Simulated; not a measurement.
# Y2Ge4Rh4, PBE: a self-consistent calculation at fixed positions

Program: an electronic-structure code (development build), plane waves with its own PAW datasets. The cell is strained, with displaced atoms. It was generated, and needn't be a real material.

## Input

Lengths are in Å, energies in eV and positions fractional. Keys for the starting density, mixing and convergence are left out.

```yaml
crystal:
  lattice:
    - [-0.036891, 8.194791, 0.01026]
    - [4.069577, -0.018445, -0.007093]
    - [2.034389, 2.033094, -5.084216]
  atoms:
    - { symbol: "Y", position: [0.007032, 0.997975, 0.98069] }
    - { symbol: "Y", position: [0.511815, 0.001517, 0.000425] }
    - { symbol: Ge, position: [0.194699, 0.358363, 0.237616] }
    - { symbol: Ge, position: [0.694909, 0.380292, 0.239529] }
    - { symbol: Ge, position: [0.294193, 0.638358, 0.726351] }
    - { symbol: Ge, position: [0.80892, 0.599554, 0.738135] }
    - { symbol: Rh, position: [0.379988, 0.246808, 0.50154] }
    - { symbol: Rh, position: [0.867146, 0.288867, 0.50413] }
    - { symbol: Rh, position: [0.129804, 0.750421, 0.470254] }
    - { symbol: Rh, position: [0.628672, 0.756647, 0.482698] }
kpoints:
  mp_grid: { grid: [3, 5, 4], shift: [0.5, 0.5, 0.5] }
magnetization:
  spin_polarized: false
scf:
  occupations: { method: fermi_dirac }
  lower_state_search: "off"
hamiltonian:
  pseudopotentials: { kind: paw }
  xc: pbe
basis:
  ecutwfc: 420
```

## Result

- Free energy: -50496.2403 eV per cell, -5049.6240 eV per atom (its zero depends on the PAW datasets)
- Energy extrapolated to zero smearing: -50496.1557 eV per cell
- Valence electrons: 146
- k-points at the start of the run: 30
- Spin: not polarised

Electrons near each atom are the smooth valence density's integral over a sphere (radii in Å: Y 1.40, Ge 1.40, Rh 1.40). The spheres may overlap, only waves up to 11 Å⁻¹ are summed, and the values aren't ionic charges.

| Atom | Electrons |
|---|---|
| Y 1 | 8.89 |
| Y 2 | 8.86 |
| Ge 3 | 13.47 |
| Ge 4 | 13.57 |
| Ge 5 | 13.62 |
| Ge 6 | 13.78 |
| Rh 7 | 16.60 |
| Rh 8 | 16.74 |
| Rh 9 | 16.66 |
| Rh 10 | 16.58 |

Long-wave Fourier components of the smooth valence density, as its integral over the cell times exp(-iG·r), in electrons:

| h k l | d, Å | Re | Im |
|---|---|---|---|
| 1 0 0 | 7.607 | 0.18 | 0.73 |
| 1 0 1 | 5.216 | 0.52 | 1.61 |
| 0 0 1 | 5.083 | -41.8 | -2.85 |
| 2 0 0 | 3.804 | -22.7 | -2.48 |
| 2 0 1 | 3.797 | -15.3 | -3.72 |
| 0 1 1 | 3.783 | -10.2 | -3.24 |
| 0 1 0 | 3.773 | -19.6 | -0.81 |
| 1 0 -1 | 3.646 | 1.61 | -1.13 |
| 1 -1 0 | 3.598 | -4.96 | -5.03 |
| 1 1 1 | 3.576 | 2.13 | 2.77 |
| 1 -1 -1 | 3.225 | 3.22 | 5.28 |
| 1 1 0 | 3.199 | -1.68 | -3.37 |
| 2 -1 0 | 2.900 | 6.04 | -3.79 |
| 2 1 1 | 2.874 | 5.52 | 5.93 |

This state isn't known to be the ground state.
